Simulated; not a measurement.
# Co2VGa, PBEsol: a self-consistent calculation at fixed positions

Program: an electronic-structure code (development build), plane waves with its own PAW datasets. The cell is a known structure type with other elements put in, at an estimated volume, with no exact symmetry. It was generated, and needn't be a real material.

## Input

Lengths are in Å, energies in eV and positions fractional. Keys for the starting density, mixing and convergence are left out.

```yaml
crystal:
  lattice:
    - [-0.059165, 2.897235, 2.866733]
    - [2.856048, -0.095044, 2.902613]
    - [2.810866, 2.887933, -0.049862]
  atoms:
    - { symbol: Co, position: [0.22734, 0.256201, 0.265957], spin: 2.32, spin_axis: [0.0, 0.0, 1.0] }
    - { symbol: Co, position: [0.76493, 0.711389, 0.738838], spin: 2.32, spin_axis: [0.86603, 0.0, -0.5] }
    - { symbol: V, position: [0.492249, 0.492452, 0.49535] }
    - { symbol: Ga, position: [0.009056, 0.987558, 0.978877] }
kpoints:
  mp_grid: { grid: [5, 5, 5], shift: [0.5, 0.5, 0.5] }
magnetization:
  noncollinear: true
  spin_orbit: false
scf:
  occupations: { method: fermi_dirac }
hamiltonian:
  pseudopotentials: { kind: paw }
  xc: pbesol
basis:
  ecutwfc: 420
```

## Result

The moments were held by a constraint that the input above leaves out: spin_locking {"lock_directions": true}.

- Free energy: -16815.5215 eV per cell, -4203.8804 eV per atom (its zero depends on the PAW datasets)
- Energy extrapolated to zero smearing: -16815.4321 eV per cell
- Valence electrons: 60
- k-points at the start of the run: 63
- Spin: spinor wavefunctions, with every site's spin moment under 0.01 μB

Electrons near each atom are the smooth valence density's integral over a sphere (radii in Å: Co 1.39, V 1.40, Ga 1.40). The spheres may overlap, only waves up to 11 Å⁻¹ are summed, and the values aren't ionic charges.

| Atom | Electrons |
|---|---|
| Co 1 | 17.00 |
| Co 2 | 16.99 |
| V 3 | 12.40 |
| Ga 4 | 12.53 |

Long-wave Fourier components of the smooth valence density, as the integral over the cell of the density times exp(-iG·r), in electrons:

| h k l | d, Å | Re | Im |
|---|---|---|---|
| 0 1 0 | 3.420 | -3.15 | -0.05 |
| 1 0 0 | 3.365 | 3.82 | -0.92 |
| 0 0 1 | 3.349 | -1.70 | 1.05 |
| 1 1 1 | 3.275 | 3.49 | 0.68 |
| 1 0 1 | 2.938 | -7.84 | 1.10 |
| 1 1 0 | 2.909 | -7.63 | -2.17 |
| 0 1 1 | 2.862 | -7.26 | 0.40 |
| 0 1 -1 | 2.098 | 32.8 | 2.03 |
| 1 -1 0 | 2.088 | 32.1 | -2.44 |
| 1 0 -1 | 2.046 | 31.7 | -0.46 |
| 2 1 1 | 2.037 | 31.8 | 4.28 |
| 1 2 1 | 2.034 | 30.8 | 6.56 |
| 1 1 2 | 2.014 | 31.0 | 4.64 |
| 1 -1 1 | 1.797 | 4.36 | -0.44 |
